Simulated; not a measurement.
# O4CaSiLi2, r2SCAN: a self-consistent calculation at fixed positions

Program: an electronic-structure code (development build), plane waves with its own PAW datasets. The cell is a crystal's, with a point defect. It was generated, and needn't be a real material.

## Input

Lengths are in Å, energies in eV and positions fractional. Keys for the starting density, mixing and convergence are left out.

```yaml
crystal:
  lattice:
    - [-2.491389, 2.458421, 3.154118]
    - [2.481111, -2.479019, 3.162149]
    - [2.472749, 2.46038, -3.170146]
  atoms:
    - { symbol: O, position: [0.981161, 0.007416, 0.996482] }
    - { symbol: Ca, position: [0.509597, 0.508665, 0.993119] }
    - { symbol: O, position: [0.319865, 0.327484, 0.383957] }
    - { symbol: Si, position: [0.681886, 0.041959, 0.992246] }
    - { symbol: O, position: [0.924233, 0.935089, 0.601136] }
    - { symbol: O, position: [0.042268, 0.676794, 0.992752] }
    - { symbol: Li, position: [0.745215, 0.281821, 0.531172] }
    - { symbol: Li, position: [0.25949, 0.748214, 0.497487] }
kpoints:
  mp_grid: { grid: [5, 5, 5], shift: [0.5, 0.5, 0.5] }
magnetization:
  spin_polarized: false
scf:
  occupations: { method: fermi_dirac }
  lower_state_search: "off"
hamiltonian:
  pseudopotentials: { kind: paw }
  xc: r2scan
basis:
  ecutwfc: 500
```

## Result

- Free energy: -5133.7101 eV per cell, -641.7138 eV per atom (its zero depends on the PAW datasets)
- Energy extrapolated to zero smearing: -5133.6655 eV per cell
- Valence electrons: 44
- k-points at the start of the run: 63
- Spin: not polarised

Electrons near each atom are the smooth valence density's integral over a sphere (radii in Å: O 0.95, Ca 1.40, Si 1.40, Li 1.40). The spheres may overlap, only waves up to 11 Å⁻¹ are summed, and the values aren't ionic charges.

| Atom | Electrons |
|---|---|
| O 1 | 5.97 |
| Ca 2 | 8.91 |
| O 3 | 5.66 |
| Si 4 | 5.59 |
| O 5 | 5.62 |
| O 6 | 5.65 |
| Li 7 | 4.30 |
| Li 8 | 4.08 |

Long-wave Fourier components of the smooth valence density, as the integral over the cell of the density times exp(-iG·r), in electrons:

| h k l | d, Å | Re | Im |
|---|---|---|---|
| 1 0 -1 | 3.904 | 5.07 | -1.08 |
| 0 1 -1 | 3.893 | -0.09 | 1.78 |
| 0 1 0 | 3.892 | -0.66 | 1.78 |
| 1 0 0 | 3.869 | 4.09 | -0.85 |
| 1 -1 0 | 3.504 | 12.2 | -1.43 |
| 0 0 1 | 3.477 | 5.72 | 0.71 |
| 1 1 -1 | 3.158 | 4.67 | -3.98 |
| 1 -1 -1 | 2.477 | 2.55 | -1.45 |
| 1 -1 1 | 2.459 | 2.79 | -2.32 |
| 0 2 -1 | 2.349 | 8.15 | -11.7 |
| 1 1 -2 | 2.346 | 11.4 | 9.15 |
| 2 0 -1 | 2.343 | 13.7 | -9.35 |
| 1 1 0 | 2.330 | 10.5 | 9.13 |
| 1 -2 0 | 2.094 | 0.00 | 5.54 |

This state isn't known to be the ground state.
